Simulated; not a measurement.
# Bi8Y4I4O16, r2SCAN: a self-consistent calculation at fixed positions

Program: an electronic-structure code (development build), plane waves with its own PAW datasets. The cell is a slab in vacuum. It was generated, and needn't be a real material.

## Input

Lengths are in Å, energies in eV and positions fractional. Keys for the starting density, mixing and convergence are left out.

```yaml
crystal:
  lattice:
    - [10.358615, 0.0, 0.0]
    - [1.586461, -5.351891, 0.0]
    - [0.0, 0.0, 27.43734953]
  atoms:
    - { symbol: Bi, position: [0.803709, 0.829329, 0.37208327] }
    - { symbol: Bi, position: [0.875298, 0.295431, 0.47112153] }
    - { symbol: Bi, position: [0.955, 0.729801, 0.56363105] }
    - { symbol: Bi, position: [0.026262, 0.193788, 0.66247066] }
    - { symbol: Bi, position: [0.286303, 0.614543, 0.32663108] }
    - { symbol: Bi, position: [0.341396, 0.006871, 0.41167309] }
    - { symbol: Bi, position: [0.408066, 0.50453, 0.50721522] }
    - { symbol: Bi, position: [0.50758, 0.98007, 0.61126675] }
    - { symbol: "Y", position: [0.044479, 0.183709, 0.34667242] }
    - { symbol: "Y", position: [0.116122, 0.637172, 0.44044427] }
    - { symbol: "Y", position: [0.194174, 0.121284, 0.54379507] }
    - { symbol: "Y", position: [0.25692, 0.581397, 0.63583688] }
    - { symbol: I, position: [0.575036, 0.399822, 0.39785705] }
    - { symbol: I, position: [0.642844, 0.948501, 0.49062391] }
    - { symbol: I, position: [0.73018, 0.341341, 0.5836221] }
    - { symbol: I, position: [0.7859, 0.839846, 0.69020331] }
    - { symbol: O, position: [0.852747, 0.515929, 0.30979669] }
    - { symbol: O, position: [0.934148, 0.029892, 0.40508149] }
    - { symbol: O, position: [0.010027, 0.464743, 0.50267553] }
    - { symbol: O, position: [0.117123, 0.937763, 0.60722411] }
    - { symbol: O, position: [0.850402, 0.028454, 0.31279912] }
    - { symbol: O, position: [0.940634, 0.52436, 0.40901348] }
    - { symbol: O, position: [0.02499, 0.974645, 0.50895784] }
    - { symbol: O, position: [0.110167, 0.440953, 0.6032544] }
    - { symbol: O, position: [0.190892, 0.861207, 0.37723652] }
    - { symbol: O, position: [0.267755, 0.350218, 0.47614988] }
    - { symbol: O, position: [0.34201, 0.807421, 0.57397778] }
    - { symbol: O, position: [0.43569, 0.262359, 0.67712992] }
    - { symbol: O, position: [0.181444, 0.38965, 0.38981118] }
    - { symbol: O, position: [0.276451, 0.851501, 0.48221509] }
    - { symbol: O, position: [0.369832, 0.292793, 0.5716149] }
    - { symbol: O, position: [0.426573, 0.765775, 0.67822712] }
kpoints:
  mp_grid: { grid: [2, 4, 1], shift: [0.5, 0.5, 0.0] }
magnetization:
  spin_polarized: false
scf:
  occupations: { method: fermi_dirac }
  lower_state_search: "off"
hamiltonian:
  pseudopotentials: { kind: paw }
  xc: r2scan
efield:
  axis: 3
  dipole_correction: true
basis:
  ecutwfc: 500
```

## Result

- Free energy: -153940.5116 eV per cell, -4810.6410 eV per atom (its zero depends on the PAW datasets)
- Energy extrapolated to zero smearing: -153940.3336 eV per cell
- Valence electrons: 328
- k-points at the start of the run: 4
- Spin: not polarised

Electrons near each atom are the smooth valence density's integral over a sphere (radii in Å: Bi 1.40, Y 1.40, I 1.40, O 0.95). The spheres may overlap, only waves up to 11 Å⁻¹ are summed, and the values aren't ionic charges.

| Atom | Electrons |
|---|---|
| Bi 1 | 12.84 |
| Bi 2 | 12.73 |
| Bi 3 | 12.63 |
| Bi 4 | 12.60 |
| Bi 5 | 12.83 |
| Bi 6 | 12.61 |
| Bi 7 | 12.84 |
| Bi 8 | 12.56 |
| Y 9 | 8.80 |
| Y 10 | 9.28 |
| Y 11 | 9.01 |
| Y 12 | 8.89 |
| I 13 | 15.07 |
| I 14 | 15.14 |
| I 15 | 15.09 |
| I 16 | 15.00 |
| O 17 | 5.38 |
| O 18 | 5.72 |
| O 19 | 5.77 |
| O 20 | 5.73 |
| O 21 | 5.48 |
| O 22 | 5.74 |
| O 23 | 5.68 |
| O 24 | 5.75 |
| O 25 | 5.86 |
| O 26 | 5.78 |
| O 27 | 5.70 |
| O 28 | 5.39 |
| O 29 | 5.77 |
| O 30 | 5.73 |
| O 31 | 5.73 |
| O 32 | 5.35 |

Long-wave Fourier components of the smooth valence density, as the integral over the cell of the density times exp(-iG·r), in electrons:

| h k l | d, Å | Re | Im |
|---|---|---|---|
| 0 0 1 | 27.437 | -250 | 2.23 |
| 0 0 2 | 13.719 | 83.5 | 1.72 |
| 1 0 0 | 9.931 | 25.7 | -16.0 |
| 1 0 1 | 9.338 | -19.0 | 5.18 |
| 1 0 -1 | 9.338 | -14.1 | 29.6 |
| 0 0 3 | 9.146 | 37.4 | -7.55 |
| 1 0 2 | 8.045 | -3.33 | -2.87 |
| 1 0 -2 | 8.045 | 0.69 | -28.3 |
| 0 0 4 | 6.859 | -51.2 | 5.75 |
| 1 0 3 | 6.728 | 18.6 | 1.16 |
| 1 0 -3 | 6.728 | 1.90 | 5.83 |
| 1 0 4 | 5.644 | -10.8 | 3.49 |
| 1 0 -4 | 5.644 | 2.09 | 18.1 |
| 0 0 5 | 5.487 | 6.25 | 4.72 |

This state isn't known to be the ground state.
